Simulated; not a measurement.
# TbCl6, r2SCAN: a self-consistent calculation at fixed positions

Program: an electronic-structure code (development build), plane waves with its own PAW datasets. The system is an isolated atom, molecule or cluster in a periodic box.

## Input

Lengths are in Å, energies in eV and positions fractional. Keys for the starting density, mixing and convergence are left out.

```yaml
crystal:
  lattice:
    - [17.94415, 0.0, 0.0]
    - [0.0, 17.94415, 0.0]
    - [0.0, 0.0, 17.94415]
  atoms:
    - { symbol: Tb, position: [0.5, 0.5, 0.5], spin: 6 }
    - { symbol: Cl, position: [0.667680787, 0.5, 0.5] }
    - { symbol: Cl, position: [0.5, 0.667680787, 0.5] }
    - { symbol: Cl, position: [0.332319213, 0.5, 0.5] }
    - { symbol: Cl, position: [0.5, 0.332319213, 0.5] }
    - { symbol: Cl, position: [0.5, 0.5, 0.667680787] }
    - { symbol: Cl, position: [0.5, 0.5, 0.332319213] }
kpoints:
  mp_grid: { grid: [1, 1, 1], shift: [0.0, 0.0, 0.0] }
magnetization:
  spin_polarized: true
scf:
  occupations: { method: fermi_dirac }
hamiltonian:
  pseudopotentials: { kind: paw }
  xc: r2scan
total_charge: -1
basis:
  ecutwfc: 500
```

## Result

- Free energy: -16469.4804 eV per cell, -2352.7829 eV per atom (its zero depends on the PAW datasets)
- Energy extrapolated to zero smearing: -16469.2553 eV per cell
- Valence electrons: 62
- k-points at the start of the run: 1
- Spin: collinear
- Total spin moment of the cell: about 8.0 μB

Electrons near each atom are the smooth valence density's integral over a sphere (radii in Å: Tb 1.40, Cl 1.28). The spheres may overlap, only waves up to 11 Å⁻¹ are summed, and the values aren't ionic charges. The spin moments are the program's own, from other spheres that don't overlap.

| Atom | Electrons | Spin moment, μB |
|---|---|---|
| Tb 1 | 16.27 | 5.95 |
| Cl 2 | 6.05 | 0.29 |
| Cl 3 | 6.05 | 0.29 |
| Cl 4 | 6.05 | 0.29 |
| Cl 5 | 6.05 | 0.29 |
| Cl 6 | 6.05 | 0.29 |
| Cl 7 | 6.05 | 0.29 |

Long-wave Fourier components of the smooth valence density, as its integral over the cell times exp(-iG·r), in electrons:

| h k l | d, Å | Re | Im |
|---|---|---|---|
| 0 0 1 | 17.944 | -53.5 | 0.00 |
| 0 1 0 | 17.944 | -53.5 | 0.00 |
| 1 0 0 | 17.944 | -53.5 | 0.00 |
| 0 1 1 | 12.688 | 45.4 | 0.00 |
| 0 1 -1 | 12.688 | 45.4 | 0.00 |
| 1 0 1 | 12.688 | 45.4 | 0.00 |
| 1 0 -1 | 12.688 | 45.4 | 0.00 |
| 1 1 0 | 12.688 | 45.4 | 0.00 |
| 1 -1 0 | 12.688 | 45.4 | 0.00 |
| 1 1 1 | 10.360 | -37.6 | 0.00 |
| 1 1 -1 | 10.360 | -37.6 | 0.00 |
| 1 -1 1 | 10.360 | -37.6 | 0.00 |
| 1 -1 -1 | 10.360 | -37.6 | 0.00 |
| 0 0 2 | 8.972 | 36.9 | 0.00 |

This state isn't known to be the ground state.
